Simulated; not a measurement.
# La3In, r2SCAN: a self-consistent calculation at fixed positions

Program: an electronic-structure code (development build), plane waves with its own PAW datasets. The cell is a slab in vacuum. It was generated, and needn't be a real material.

## Input

Lengths are in Å, energies in eV and positions fractional. Keys for the starting density, mixing and convergence are left out.

```yaml
crystal:
  lattice:
    - [7.377343, 0.0, 0.0]
    - [0.007196, 5.245558, 0.0]
    - [0.0, 0.0, 18.96141791]
  atoms:
    - { symbol: La, position: [0.36916, 0.993332, 0.44827871] }
    - { symbol: La, position: [0.127825, 0.485373, 0.55172129] }
    - { symbol: La, position: [0.617747, 0.505295, 0.54328662] }
    - { symbol: In, position: [0.888303, 0.000922, 0.45177912] }
kpoints:
  mp_grid: { grid: [3, 4, 1], shift: [0.0, 0.0, 0.0] }
magnetization:
  spin_polarized: false
scf:
  occupations: { method: gaussian, width: 0.2146 }
  lower_state_search: "off"
hamiltonian:
  pseudopotentials: { kind: paw }
  xc: r2scan
efield:
  axis: 3
  dipole_correction: true
basis:
  ecutwfc: 500
```

## Result

- Free energy: -24402.4217 eV per cell, -6100.6054 eV per atom (its zero depends on the PAW datasets)
- Energy extrapolated to zero smearing: -24402.3354 eV per cell
- Valence electrons: 46
- k-points at the start of the run: 7
- Spin: not polarised

Electrons near each atom are the smooth valence density's integral over a sphere (radii in Å: La 1.40, In 1.40). The spheres may overlap, only waves up to 11 Å⁻¹ are summed, and the values aren't ionic charges.

| Atom | Electrons |
|---|---|
| La 1 | 8.14 |
| La 2 | 8.14 |
| La 3 | 8.15 |
| In 4 | 11.34 |

Long-wave Fourier components of the smooth valence density, as its integral over the cell times exp(-iG·r), in electrons:

| h k l | d, Å | Re | Im |
|---|---|---|---|
| 0 0 1 | 18.961 | -42.8 | -0.99 |
| 0 0 2 | 9.481 | 34.1 | 1.94 |
| 1 0 0 | 7.377 | 2.54 | 0.68 |
| 1 0 1 | 6.875 | -1.62 | -1.50 |
| 1 0 -1 | 6.875 | -3.12 | -0.10 |
| 0 0 3 | 6.321 | -22.6 | -2.74 |
| 1 0 2 | 5.822 | 0.50 | 2.51 |
| 1 0 -2 | 5.822 | 3.27 | -0.32 |
| 0 1 0 | 5.246 | 3.40 | -0.19 |
| 0 1 1 | 5.056 | -2.95 | -9.11 |
| 0 1 -1 | 5.056 | -3.38 | 9.45 |
| 1 0 3 | 4.800 | 0.66 | -3.51 |
| 1 0 -3 | 4.800 | -3.03 | 0.73 |
| 0 0 4 | 4.740 | 10.9 | 3.24 |

This state isn't known to be the ground state.
